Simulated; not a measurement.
# VO2Li, HSE06: a self-consistent calculation at fixed positions

Program: an electronic-structure code (development build), plane waves with its own PAW datasets. The cell matches entry 1529719 of the Crystallography Open Database, at 0.962 times its volume per atom.

## Input

Lengths are in Å, energies in eV and positions fractional. Keys for the starting density, mixing and convergence are left out.

```yaml
crystal:
  lattice:
    - [1.40065573, 0.80867098, 4.86200764]
    - [-1.40065573, 0.80867098, 4.86200764]
    - [0.0, -1.61734196, 4.86200764]
  atoms:
    - { symbol: V, position: [0.5, 0.5, 0.5], spin: 2.0 }
    - { symbol: O, position: [0.2418, 0.2418, 0.2418] }
    - { symbol: O, position: [0.7582, 0.7582, 0.7582] }
    - { symbol: Li, position: [0.0, 0.0, 0.0] }
kpoints:
  mp_grid: { grid: [7, 7, 7], shift: [0, 0, 0] }
magnetization:
  spin_polarized: true
scf:
  occupations: { method: fermi_dirac, width: 0.1161 }
hamiltonian:
  pseudopotentials: { kind: paw }
  xc: hse06
basis:
  ecutwfc: 420
```

## Result

- Free energy: -4255.0228 eV per cell, -1063.7557 eV per atom (its zero depends on the PAW datasets)
- Energy extrapolated to zero smearing: -4255.0228 eV per cell
- Valence electrons: 28
- k-points at the start of the run: 44
- Spin: collinear
- Total spin moment of the cell: about 2.0 μB

Electrons near each atom are the smooth valence density's integral over a sphere (radii in Å: V 1.40, O 0.95, Li 1.40). The spheres may overlap, only waves up to 11 Å⁻¹ are summed, and the values aren't ionic charges. The spin moments are the program's own, from other spheres that don't overlap.

| Atom | Electrons | Spin moment, μB |
|---|---|---|
| V 1 | 13.48 | 1.48 |
| O 2 | 5.88 | 0.04 |
| O 3 | 5.88 | 0.04 |
| Li 4 | 3.49 | 0.00 |

Long-wave Fourier components of the smooth valence density, as its integral over the cell times exp(-iG·r), in electrons:

| h k l | d, Å | Re | Im |
|---|---|---|---|
| 1 1 1 | 4.862 | -9.92 | 0.00 |
| 2 2 2 | 2.431 | 1.42 | 0.00 |
| 0 0 1 | 2.393 | -4.81 | 0.00 |
| 0 1 0 | 2.393 | -4.81 | 0.00 |
| 1 0 0 | 2.393 | -4.81 | 0.00 |
| 1 1 0 | 2.302 | 1.02 | 0.00 |
| 0 1 1 | 2.302 | 1.02 | 0.00 |
| 1 0 1 | 2.302 | 1.02 | 0.00 |
| 1 2 1 | 2.020 | 13.4 | 0.00 |
| 2 1 1 | 2.020 | 13.4 | 0.00 |
| 1 1 2 | 2.020 | 13.4 | 0.00 |
| 2 2 1 | 1.865 | -2.47 | 0.00 |
| 1 2 2 | 1.865 | -2.47 | 0.00 |
| 2 1 2 | 1.865 | -2.47 | 0.00 |

This state isn't known to be the ground state. A hybrid can settle in a wrong state on a partly filled d or f shell, so these values are doubtful.
